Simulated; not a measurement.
# NiRu, r2SCAN: a self-consistent calculation at fixed positions

Program: an electronic-structure code (development build), plane waves with its own PAW datasets. The cell is a known structure type with other elements put in, then strained and with its atoms displaced. It was generated, and needn't be a real material.

## Input

Lengths are in Å, energies in eV and positions fractional. Keys for the starting density, mixing and convergence are left out.

```yaml
crystal:
  lattice:
    - [2.450166, 0.031361, -0.01716]
    - [0.031361, 2.626106, -0.031199]
    - [-0.022945, -0.041718, 3.572561]
  atoms:
    - { symbol: Ni, position: [0.502867, 0.494463, 0.512592] }
    - { symbol: Ru, position: [0.953855, 0.014857, 0.993337] }
kpoints:
  mp_grid: { grid: [7, 7, 5], shift: [0.0, 0.0, 0.0] }
magnetization:
  spin_polarized: false
scf:
  occupations: { method: fermi_dirac }
  lower_state_search: "off"
hamiltonian:
  pseudopotentials: { kind: paw }
  xc: r2scan
basis:
  ecutwfc: 500
```

## Result

- Free energy: -11735.4915 eV per cell, -5867.7457 eV per atom (its zero depends on the PAW datasets)
- Energy extrapolated to zero smearing: -11735.4556 eV per cell
- Valence electrons: 34
- k-points at the start of the run: 123
- Spin: not polarised

Electrons near each atom are the smooth valence density's integral over a sphere (radii in Å: Ni 1.38, Ru 1.40). The spheres may overlap, only waves up to 11 Å⁻¹ are summed, and the values aren't ionic charges.

| Atom | Electrons |
|---|---|
| Ni 1 | 18.30 |
| Ru 2 | 15.66 |

Long-wave Fourier components of the smooth valence density, as its integral over the cell times exp(-iG·r), in electrons:

| h k l | d, Å | Re | Im |
|---|---|---|---|
| 0 0 1 | 3.572 | -3.57 | 1.63 |
| 0 1 0 | 2.625 | -4.31 | -1.23 |
| 1 0 0 | 2.450 | -4.74 | 2.45 |
| 0 1 -1 | 2.139 | 17.3 | 0.40 |
| 0 1 1 | 2.092 | 17.0 | -0.80 |
| 1 0 -1 | 2.032 | 16.3 | 2.09 |
| 1 0 1 | 2.008 | 15.9 | 0.85 |
| 1 1 0 | 1.813 | 14.3 | 1.09 |
| 0 0 2 | 1.786 | 14.0 | -1.10 |
| 1 -1 0 | 1.769 | 13.6 | 1.21 |
| 1 1 -1 | 1.634 | -4.81 | -0.24 |
| 1 1 1 | 1.600 | -4.88 | 1.38 |
| 1 -1 1 | 1.589 | -5.03 | 2.57 |
| 1 -1 -1 | 1.581 | -4.98 | 0.96 |

This state isn't known to be the ground state.
